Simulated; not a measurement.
# Sr, a composed functional: a self-consistent calculation at fixed positions

Program: an electronic-structure code (development build), plane waves with its own PAW datasets. The system is an isolated atom, molecule or cluster in a periodic box.

## Input

Lengths are in Å, energies in eV and positions fractional. Keys for the starting density, mixing and convergence are left out.

```yaml
crystal:
  lattice:
    - [11.371493, 0.0, 0.0]
    - [0.0, 9.789398, 0.0]
    - [0.0, 0.0, 8.847841]
  atoms:
    - { symbol: Sr, position: [0.376106, 0.437718, 0.81207] }
kpoints:
  mp_grid: { grid: [1, 1, 1], shift: [0.0, 0.0, 0.0] }
magnetization:
  spin_polarized: false
scf:
  occupations: { method: fermi_dirac, width: 0.0179 }
  lower_state_search: "off"
hamiltonian:
  pseudopotentials: { kind: paw }
  xc:
    exchange: { pbe: { weight: 1.0, kappa: 1.161, mu: 0.1506 } }
    correlation: lyp
basis:
  ecutwfc: 420
```

## Result

- Free energy: -3502.5506 eV per cell, -3502.5506 eV per atom (its zero depends on the PAW datasets)
- Energy extrapolated to zero smearing: -3502.5506 eV per cell
- Valence electrons: 10
- k-points at the start of the run: 1
- Spin: not polarised

Electrons near each atom are the smooth valence density's integral over a sphere (radii in Å: Sr 1.40). The spheres may overlap, only waves up to 11 Å⁻¹ are summed, and the values aren't ionic charges.

| Atom | Electrons |
|---|---|
| Sr 1 | 7.86 |

Long-wave Fourier components of the smooth valence density, as its integral over the cell times exp(-iG·r), in electrons:

| h k l | d, Å | Re | Im |
|---|---|---|---|
| 1 0 0 | 11.371 | -6.53 | -6.43 |
| 0 1 0 | 9.789 | -8.22 | -3.39 |
| 0 0 1 | 8.848 | 3.30 | 8.02 |
| 1 1 0 | 7.419 | 3.23 | 7.61 |
| 1 -1 0 | 7.419 | 7.66 | 3.12 |
| 1 0 1 | 6.983 | 3.06 | -7.47 |
| 1 0 -1 | 6.983 | -7.43 | 3.16 |
| 0 1 1 | 6.564 | 0.01 | -7.88 |
| 0 1 -1 | 6.564 | -5.55 | 5.60 |
| 2 0 0 | 5.686 | 0.10 | 7.44 |
| 1 1 1 | 5.685 | -5.21 | 5.27 |
| 1 1 -1 | 5.685 | 7.41 | -0.08 |
| 1 -1 1 | 5.685 | 0.02 | 7.41 |
| 1 -1 -1 | 5.685 | 5.19 | -5.28 |

This state isn't known to be the ground state.
